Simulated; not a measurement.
# TbCu, PBE: a self-consistent calculation at fixed positions

Program: an electronic-structure code (development build), plane waves with its own PAW datasets. The system is an isolated atom, molecule or cluster in a periodic box.

## Input

Lengths are in Å, energies in eV and positions fractional. Keys for the starting density, mixing and convergence are left out.

```yaml
crystal:
  lattice:
    - [8.207908, 0.0, 0.0]
    - [0.0, 10.155291, 0.0]
    - [0.0, 0.0, 10.379368]
  atoms:
    - { symbol: Tb, position: [0.846564, 0.219498, 0.711077] }
    - { symbol: Cu, position: [0.902504, 0.293314, 0.986026] }
kpoints:
  mp_grid: { grid: [1, 1, 1], shift: [0.0, 0.0, 0.0] }
magnetization:
  spin_polarized: false
scf:
  occupations: { method: fermi_dirac }
  lower_state_search: "off"
hamiltonian:
  pseudopotentials: { kind: paw }
  xc: pbe
basis:
  ecutwfc: 420
```

## Result

- Free energy: -16559.7281 eV per cell, -8279.8640 eV per atom (its zero depends on the PAW datasets)
- Energy extrapolated to zero smearing: -16559.2060 eV per cell
- Valence electrons: 38
- k-points at the start of the run: 1
- Spin: not polarised

Electrons near each atom are the smooth valence density's integral over a sphere (radii in Å: Tb 1.40, Cu 1.40). The spheres may overlap, only waves up to 11 Å⁻¹ are summed, and the values aren't ionic charges.

| Atom | Electrons |
|---|---|
| Tb 1 | 16.77 |
| Cu 2 | 18.07 |

Long-wave Fourier components of the smooth valence density, as its integral over the cell times exp(-iG·r), in electrons:

| h k l | d, Å | Re | Im |
|---|---|---|---|
| 0 0 1 | 10.379 | 14.4 | 18.9 |
| 0 1 0 | 10.155 | -1.63 | -35.3 |
| 1 0 0 | 8.208 | 24.8 | 24.7 |
| 0 1 1 | 7.259 | 12.0 | -10.8 |
| 0 1 -1 | 7.259 | -23.3 | -16.1 |
| 1 0 1 | 6.438 | -1.63 | 17.5 |
| 1 0 -1 | 6.438 | 26.3 | -3.39 |
| 1 1 0 | 6.384 | 21.0 | -23.5 |
| 1 -1 0 | 6.384 | -25.3 | 23.0 |
| 1 1 1 | 5.438 | 10.0 | -0.44 |
| 1 1 -1 | 5.438 | -5.28 | -29.3 |
| 1 -1 1 | 5.438 | -22.7 | -3.56 |
| 1 -1 -1 | 5.438 | 1.10 | 20.2 |
| 0 0 2 | 5.190 | 3.45 | -4.05 |

This state isn't known to be the ground state.
